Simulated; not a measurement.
# C4Mo8, PBE with spin-orbit coupling: a self-consistent calculation at fixed positions

Program: an electronic-structure code (development build), plane waves with its own PAW datasets. The cell is strained, with displaced atoms. It was generated, and needn't be a real material.

## Input

Lengths are in Å, energies in eV and positions fractional. Keys for the starting density, mixing and convergence are left out.

```yaml
crystal:
  lattice:
    - [4.658454, -0.002274, 0.003556]
    - [-0.002894, 5.936253, -0.008456]
    - [0.003912, -0.007312, 5.121526]
  atoms:
    - { symbol: C, position: [0.99126, 0.35126, 0.219011] }
    - { symbol: C, position: [0.515655, 0.099277, 0.737896] }
    - { symbol: C, position: [0.990234, 0.608732, 0.729389] }
    - { symbol: C, position: [0.566165, 0.869406, 0.223818] }
    - { symbol: Mo, position: [0.244012, 0.114984, 0.068001] }
    - { symbol: Mo, position: [0.257123, 0.364457, 0.615686] }
    - { symbol: Mo, position: [0.746968, 0.391765, 0.907087] }
    - { symbol: Mo, position: [0.726714, 0.149623, 0.453676] }
    - { symbol: Mo, position: [0.75772, 0.874096, 0.900172] }
    - { symbol: Mo, position: [0.725324, 0.630598, 0.385707] }
    - { symbol: Mo, position: [0.284444, 0.620219, 0.070229] }
    - { symbol: Mo, position: [0.239852, 0.893829, 0.566122] }
kpoints:
  mp_grid: { grid: [4, 3, 4], shift: [0.5, 0.0, 0.0] }
magnetization:
  noncollinear: true
  spin_orbit: true
scf:
  occupations: { method: fermi_dirac, width: 0.0162 }
hamiltonian:
  pseudopotentials: { kind: paw_fr }
  xc: pbe
basis:
  ecutwfc: 420
```

## Result

- Free energy: -40658.2519 eV per cell, -3388.1877 eV per atom (its zero depends on the PAW datasets)
- Energy extrapolated to zero smearing: -40658.2498 eV per cell
- Valence electrons: 128
- k-points at the start of the run: 24
- Spin: spinor wavefunctions, with every site's spin moment under 0.01 μB

Electrons near each atom are the smooth valence density's integral over a sphere (radii in Å: C 1.06, Mo 1.40). The spheres may overlap, only waves up to 11 Å⁻¹ are summed, and the values aren't ionic charges.

| Atom | Electrons |
|---|---|
| C 1 | 4.20 |
| C 2 | 4.75 |
| C 3 | 4.31 |
| C 4 | 4.53 |
| Mo 5 | 13.12 |
| Mo 6 | 13.20 |
| Mo 7 | 13.43 |
| Mo 8 | 13.54 |
| Mo 9 | 13.52 |
| Mo 10 | 13.39 |
| Mo 11 | 13.03 |
| Mo 12 | 13.07 |

Long-wave Fourier components of the smooth valence density, as its integral over the cell times exp(-iG·r), in electrons:

| h k l | d, Å | Re | Im |
|---|---|---|---|
| 0 1 0 | 5.936 | 0.21 | -1.31 |
| 0 0 1 | 5.122 | 1.45 | 4.82 |
| 1 0 0 | 4.658 | -4.37 | 2.01 |
| 0 1 -1 | 3.883 | -7.19 | 1.36 |
| 0 1 1 | 3.872 | 0.90 | 3.87 |
| 1 -1 0 | 3.667 | -2.72 | -1.06 |
| 1 1 0 | 3.663 | -6.53 | -3.50 |
| 1 0 1 | 3.449 | 1.94 | 0.42 |
| 1 0 -1 | 3.443 | -0.26 | -3.32 |
| 1 -1 1 | 2.985 | 8.23 | 1.67 |
| 1 1 -1 | 2.980 | 8.77 | -0.70 |
| 1 1 1 | 2.979 | -11.3 | -3.40 |
| 1 -1 -1 | 2.977 | -1.84 | 4.39 |
| 0 2 0 | 2.968 | 1.24 | 0.06 |

This state isn't known to be the ground state.
